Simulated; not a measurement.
# Se4Er2Fe2, r2SCAN: a self-consistent calculation at fixed positions

Program: an electronic-structure code (development build), plane waves with its own PAW datasets. The cell is a known structure type with other elements put in, at an estimated volume. It was generated, and needn't be a real material.

## Input

Lengths are in Å, energies in eV and positions fractional. Keys for the starting density, mixing and convergence are left out.

```yaml
crystal:
  lattice:
    - [0.0, 5.425813, 0.0]
    - [5.916509, -2.712907, 0.0]
    - [3.317, 0.0, -6.195271]
  atoms:
    - { symbol: Se, position: [0.5357, 0.0714, 0.7101] }
    - { symbol: Se, position: [0.4643, 0.9286, 0.2899] }
    - { symbol: Er, position: [0.1752, 0.3504, 0.3686] }
    - { symbol: Er, position: [0.8248, 0.6496, 0.6314] }
    - { symbol: Fe, position: [0.2493, 0.0, 0.0] }
    - { symbol: Fe, position: [0.7507, 0.0, 0.0] }
    - { symbol: Se, position: [0.1783, 0.3566, 0.9093] }
    - { symbol: Se, position: [0.8217, 0.6434, 0.0907] }
kpoints:
  mp_grid: { grid: [4, 4, 3], shift: [0.0, 0.5, 0.5] }
magnetization:
  spin_polarized: false
scf:
  occupations: { method: fermi_dirac }
  lower_state_search: standard
hamiltonian:
  pseudopotentials: { kind: paw }
  xc: r2scan
basis:
  ecutwfc: 500
```

## Result

- Free energy: -55082.8084 eV per cell, -6885.3510 eV per atom (its zero depends on the PAW datasets)
- Energy extrapolated to zero smearing: -55082.3625 eV per cell
- Valence electrons: 140
- k-points at the start of the run: 16
- Spin: not polarised

Electrons near each atom are the smooth valence density's integral over a sphere (radii in Å: Se 1.40, Er 1.40, Fe 1.40). The spheres may overlap, only waves up to 11 Å⁻¹ are summed, and the values aren't ionic charges.

| Atom | Electrons |
|---|---|
| Se 1 | 15.15 |
| Se 2 | 15.15 |
| Er 3 | 19.84 |
| Er 4 | 19.84 |
| Fe 5 | 15.97 |
| Fe 6 | 15.97 |
| Se 7 | 15.18 |
| Se 8 | 15.18 |

Long-wave Fourier components of the smooth valence density, as its integral over the cell times exp(-iG·r), in electrons:

| h k l | d, Å | Re | Im |
|---|---|---|---|
| 0 0 1 | 6.195 | 20.3 | 0.00 |
| 0 1 1 | 5.456 | 24.1 | 0.00 |
| 0 1 0 | 5.216 | 14.1 | 0.00 |
| 1 0 0 | 4.814 | 1.74 | 0.00 |
| 1 -1 0 | 4.814 | 1.74 | 0.00 |
| 1 0 1 | 4.279 | -10.2 | 0.00 |
| 1 -1 -1 | 4.279 | -10.2 | 0.00 |
| 0 1 2 | 3.481 | 38.6 | 0.00 |
| 1 -1 1 | 3.454 | 19.2 | 0.00 |
| 1 0 -1 | 3.454 | 19.2 | 0.00 |
| 0 1 -1 | 3.296 | 17.9 | 0.00 |
| 1 1 1 | 3.180 | -6.69 | 0.00 |
| 1 -2 -1 | 3.180 | -6.69 | 0.00 |
| 0 0 2 | 3.098 | 10.6 | 0.00 |

This state isn't known to be the ground state.
